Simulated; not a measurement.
# ICeBi2O4, PBE: a self-consistent calculation at fixed positions

Program: an electronic-structure code (development build), plane waves with its own PAW datasets. The cell is a known structure type with other elements put in, then strained and with its atoms displaced. It was generated, and needn't be a real material.

## Input

Lengths are in Å, energies in eV and positions fractional. Keys for the starting density, mixing and convergence are left out.

```yaml
crystal:
  lattice:
    - [3.881274, 0.004671, 0.004319]
    - [0.004671, 3.88017, -0.001646]
    - [0.010643, -0.004055, 9.577681]
  atoms:
    - { symbol: I, position: [0.028923, 0.958798, 0.489016] }
    - { symbol: Ce, position: [0.031304, 0.962183, 0.007745] }
    - { symbol: Bi, position: [0.461084, 0.503232, 0.794052] }
    - { symbol: Bi, position: [0.531666, 0.459731, 0.235803] }
    - { symbol: O, position: [0.517916, 0.049476, 0.876632] }
    - { symbol: O, position: [0.048809, 0.485743, 0.846555] }
    - { symbol: O, position: [0.525612, 0.028174, 0.166075] }
    - { symbol: O, position: [0.980356, 0.412554, 0.144668] }
kpoints:
  mp_grid: { grid: [5, 5, 2], shift: [0.5, 0.5, 0.5] }
magnetization:
  spin_polarized: false
scf:
  occupations: { method: fermi_dirac }
  lower_state_search: "off"
hamiltonian:
  pseudopotentials: { kind: paw }
  xc: pbe
basis:
  ecutwfc: 420
```

## Result

- Free energy: -41147.9768 eV per cell, -5143.4971 eV per atom (its zero depends on the PAW datasets)
- Energy extrapolated to zero smearing: -41147.8777 eV per cell
- Valence electrons: 83
- k-points at the start of the run: 25
- Spin: not polarised

Electrons near each atom are the smooth valence density's integral over a sphere (radii in Å: I 1.40, Ce 1.40, Bi 1.40, O 0.95). The spheres may overlap, only waves up to 11 Å⁻¹ are summed, and the values aren't ionic charges.

| Atom | Electrons |
|---|---|
| I 1 | 15.09 |
| Ce 2 | 9.55 |
| Bi 3 | 13.95 |
| Bi 4 | 13.47 |
| O 5 | 5.86 |
| O 6 | 6.07 |
| O 7 | 5.92 |
| O 8 | 5.85 |

Long-wave Fourier components of the smooth valence density, as its integral over the cell times exp(-iG·r), in electrons:

| h k l | d, Å | Re | Im |
|---|---|---|---|
| 0 0 1 | 9.578 | 13.6 | -2.88 |
| 0 0 2 | 4.789 | -4.81 | 5.50 |
| 1 0 0 | 3.881 | -0.92 | -3.38 |
| 0 1 0 | 3.880 | -0.69 | -3.04 |
| 1 0 1 | 3.600 | -3.39 | 0.91 |
| 0 1 -1 | 3.597 | -4.68 | -2.35 |
| 0 1 1 | 3.595 | -11.8 | -7.84 |
| 1 0 -1 | 3.594 | -14.6 | 0.68 |
| 0 0 3 | 3.193 | -30.4 | 2.07 |
| 1 0 2 | 3.019 | 31.7 | -5.34 |
| 0 1 -2 | 3.016 | 30.9 | 8.43 |
| 0 1 2 | 3.014 | 27.0 | 4.47 |
| 1 0 -2 | 3.012 | 24.7 | -0.09 |
| 1 1 0 | 2.747 | 11.9 | 4.12 |

This state isn't known to be the ground state.
